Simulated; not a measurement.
# As2Au2Ca2, PBE: a self-consistent calculation at fixed positions

Program: an electronic-structure code (development build), plane waves with its own PAW datasets. The cell is a known structure type with other elements put in, then strained and with its atoms displaced. It was generated, and needn't be a real material.

## Input

Lengths are in Å, energies in eV and positions fractional. Keys for the starting density, mixing and convergence are left out.

```yaml
crystal:
  lattice:
    - [4.358413, -0.010192, 0.013938]
    - [-2.188032, 3.784756, 0.018952]
    - [0.02584, 0.055491, 8.223364]
  atoms:
    - { symbol: As, position: [0.445676, 0.738808, 0.775574] }
    - { symbol: As, position: [0.726915, 0.333732, 0.270509] }
    - { symbol: Au, position: [0.418258, 0.719437, 0.215438] }
    - { symbol: Au, position: [0.705267, 0.367393, 0.731392] }
    - { symbol: Ca, position: [0.978795, 0.95478, 0.014292] }
    - { symbol: Ca, position: [0.057429, 0.056219, 0.498662] }
kpoints:
  mp_grid: { grid: [5, 5, 3], shift: [0.5, 0.0, 0.0] }
magnetization:
  spin_polarized: false
scf:
  occupations: { method: fermi_dirac }
  lower_state_search: "off"
hamiltonian:
  pseudopotentials: { kind: paw }
  xc: pbe
basis:
  ecutwfc: 420
```

## Result

- Free energy: -39649.0841 eV per cell, -6608.1807 eV per atom (its zero depends on the PAW datasets)
- Energy extrapolated to zero smearing: -39649.0745 eV per cell
- Valence electrons: 88
- k-points at the start of the run: 38
- Spin: not polarised

Electrons near each atom are the smooth valence density's integral over a sphere (radii in Å: As 1.40, Au 1.40, Ca 1.40). The spheres may overlap, only waves up to 11 Å⁻¹ are summed, and the values aren't ionic charges.

| Atom | Electrons |
|---|---|
| As 1 | 14.28 |
| As 2 | 14.27 |
| Au 3 | 18.04 |
| Au 4 | 18.02 |
| Ca 5 | 8.52 |
| Ca 6 | 8.40 |

Long-wave Fourier components of the smooth valence density, as the integral over the cell of the density times exp(-iG·r), in electrons:

| h k l | d, Å | Re | Im |
|---|---|---|---|
| 0 0 1 | 8.223 | 2.18 | -0.63 |
| 0 0 2 | 4.111 | -36.3 | -3.86 |
| 1 -1 0 | 3.783 | -10.6 | 4.26 |
| 0 1 0 | 3.779 | -5.98 | 4.47 |
| 1 0 0 | 3.768 | -15.7 | 12.6 |
| 0 1 1 | 3.452 | 3.29 | 8.68 |
| 1 0 1 | 3.442 | -7.41 | -3.52 |
| 1 -1 -1 | 3.439 | -5.38 | 3.44 |
| 1 -1 1 | 3.435 | 6.34 | 7.91 |
| 0 1 -1 | 3.416 | -0.80 | 13.0 |
| 1 0 -1 | 3.410 | 1.07 | -0.10 |
| 0 1 2 | 2.801 | 26.3 | -2.99 |
| 1 0 2 | 2.795 | 30.4 | -12.0 |
| 1 -1 -2 | 2.786 | 28.0 | -3.33 |

This state isn't known to be the ground state.
